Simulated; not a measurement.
# PSrS4Zn, RPBE: a self-consistent calculation at fixed positions

Program: an electronic-structure code (development build), plane waves with its own PAW datasets. The cell is a known structure type with other elements put in, at an estimated volume, with no exact symmetry. It was generated, and needn't be a real material.

## Input

Lengths are in Å, energies in eV and positions fractional. Keys for the starting density, mixing and convergence are left out.

```yaml
crystal:
  lattice:
    - [-0.00292405, 6.08123563, 0.00856363]
    - [6.08701918, -0.00292405, 0.00585107]
    - [3.03750214, 3.03250396, -4.71847567]
  atoms:
    - { symbol: P, position: [0.785644, 0.251209, 0.490682] }
    - { symbol: Sr, position: [0.523907, 0.476648, 0.999558] }
    - { symbol: S, position: [0.373323, 0.926699, 0.742207] }
    - { symbol: S, position: [0.085592, 0.202036, 0.211098] }
    - { symbol: S, position: [0.872605, 0.38789, 0.714201] }
    - { symbol: S, position: [0.658445, 0.606772, 0.267248] }
    - { symbol: Zn, position: [0.02409, 0.011959, 0.011439] }
kpoints:
  mp_grid: { grid: [4, 4, 4], shift: [0.5, 0.5, 0.0] }
magnetization:
  spin_polarized: false
scf:
  occupations: { method: fermi_dirac }
  lower_state_search: "off"
hamiltonian:
  pseudopotentials: { kind: paw }
  xc: rpbe
basis:
  ecutwfc: 420
```

## Result

- Free energy: -11258.7626 eV per cell, -1608.3947 eV per atom (its zero depends on the PAW datasets)
- Energy extrapolated to zero smearing: -11258.7013 eV per cell
- Valence electrons: 51
- k-points at the start of the run: 32
- Spin: not polarised

Electrons near each atom are the smooth valence density's integral over a sphere (radii in Å: P 1.39, Sr 1.40, S 1.32, Zn 1.40). The spheres may overlap, only waves up to 11 Å⁻¹ are summed, and the values aren't ionic charges.

| Atom | Electrons |
|---|---|
| P 1 | 4.82 |
| Sr 2 | 8.43 |
| S 3 | 5.31 |
| S 4 | 5.70 |
| S 5 | 5.51 |
| S 6 | 5.33 |
| Zn 7 | 11.30 |

Long-wave Fourier components of the smooth valence density, as its integral over the cell times exp(-iG·r), in electrons:

| h k l | d, Å | Re | Im |
|---|---|---|---|
| 0 1 0 | 5.122 | 1.38 | -7.54 |
| 1 0 0 | 5.121 | 5.11 | 4.24 |
| 0 1 1 | 5.113 | 3.63 | 2.92 |
| 1 0 1 | 5.107 | 4.63 | -7.43 |
| 0 0 1 | 4.726 | 13.2 | -0.76 |
| 1 -1 0 | 4.304 | 12.1 | -2.40 |
| 1 1 1 | 4.300 | 13.0 | -2.00 |
| 1 1 0 | 3.186 | 13.3 | -13.9 |
| 1 -1 -1 | 3.183 | 13.9 | 9.23 |
| 1 -1 1 | 3.181 | 18.4 | -12.9 |
| 1 1 2 | 3.175 | 14.6 | 7.86 |
| 0 2 1 | 3.043 | 4.81 | 2.44 |
| 2 0 1 | 3.041 | 4.31 | -6.47 |
| 1 0 -1 | 2.801 | 3.00 | -1.20 |

This state isn't known to be the ground state.
